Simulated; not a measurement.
# F10Ag2Si2, r2SCAN: a self-consistent calculation at fixed positions

Program: an electronic-structure code (development build), plane waves with its own PAW datasets. The cell is a known structure type with other elements put in, then strained and with its atoms displaced. It was generated, and needn't be a real material.

## Input

Lengths are in Å, energies in eV and positions fractional. Keys for the starting density, mixing and convergence are left out.

```yaml
crystal:
  lattice:
    - [6.976203, 0.036127, -0.013807]
    - [0.036127, 7.031746, -0.053764]
    - [-0.008268, -0.032194, 4.169435]
  atoms:
    - { symbol: F, position: [0.319274, 0.589545, 0.202053] }
    - { symbol: F, position: [0.891192, 0.307429, 0.200527] }
    - { symbol: F, position: [0.19492, 0.904867, 0.185842] }
    - { symbol: F, position: [0.595989, 0.188519, 0.204559] }
    - { symbol: F, position: [0.685301, 0.40979, 0.809946] }
    - { symbol: F, position: [0.091534, 0.686928, 0.79684] }
    - { symbol: F, position: [0.812985, 0.097824, 0.807716] }
    - { symbol: F, position: [0.412645, 0.805155, 0.801527] }
    - { symbol: F, position: [0.250178, 0.241553, 0.699027] }
    - { symbol: F, position: [0.747921, 0.7467, 0.311346] }
    - { symbol: Ag, position: [0.247417, 0.255975, 0.196373] }
    - { symbol: Ag, position: [0.731041, 0.751223, 0.777365] }
    - { symbol: Si, position: [0.255537, 0.762719, 0.013111] }
    - { symbol: Si, position: [0.748912, 0.247123, 0.980528] }
kpoints:
  mp_grid: { grid: [3, 3, 4], shift: [0.5, 0.0, 0.0] }
magnetization:
  spin_polarized: false
scf:
  occupations: { method: fermi_dirac }
  lower_state_search: "off"
hamiltonian:
  pseudopotentials: { kind: paw }
  xc: r2scan
basis:
  ecutwfc: 500
```

## Result

- Free energy: -24584.1632 eV per cell, -1756.0117 eV per atom (its zero depends on the PAW datasets)
- Energy extrapolated to zero smearing: -24584.1632 eV per cell
- Valence electrons: 116
- k-points at the start of the run: 19
- Spin: not polarised

Electrons near each atom are the smooth valence density's integral over a sphere (radii in Å: F 0.96, Ag 1.40, Si 1.40). The spheres may overlap, only waves up to 11 Å⁻¹ are summed, and the values aren't ionic charges.

| Atom | Electrons |
|---|---|
| F 1 | 6.89 |
| F 2 | 6.98 |
| F 3 | 7.05 |
| F 4 | 6.93 |
| F 5 | 6.96 |
| F 6 | 6.87 |
| F 7 | 7.02 |
| F 8 | 6.96 |
| F 9 | 6.73 |
| F 10 | 6.75 |
| Ag 11 | 18.07 |
| Ag 12 | 18.17 |
| Si 13 | 12.18 |
| Si 14 | 13.28 |

Long-wave Fourier components of the smooth valence density, as its integral over the cell times exp(-iG·r), in electrons:

| h k l | d, Å | Re | Im |
|---|---|---|---|
| 0 1 0 | 7.031 | -0.56 | -0.12 |
| 1 0 0 | 6.976 | -3.02 | 0.77 |
| 1 1 0 | 4.978 | -13.8 | -2.40 |
| 1 -1 0 | 4.927 | 14.8 | 2.59 |
| 0 0 1 | 4.169 | 22.8 | 0.70 |
| 0 1 -1 | 3.610 | 24.9 | -3.44 |
| 1 0 -1 | 3.585 | 23.4 | -1.27 |
| 1 0 1 | 3.573 | -24.0 | -3.30 |
| 0 1 1 | 3.562 | -24.4 | -1.90 |
| 0 2 0 | 3.515 | -50.6 | -0.21 |
| 2 0 0 | 3.488 | -50.0 | -3.04 |
| 1 1 -1 | 3.218 | 5.70 | 0.50 |
| 1 -1 1 | 3.195 | -7.53 | 1.32 |
| 1 1 1 | 3.175 | 9.46 | -2.14 |

This state isn't known to be the ground state.
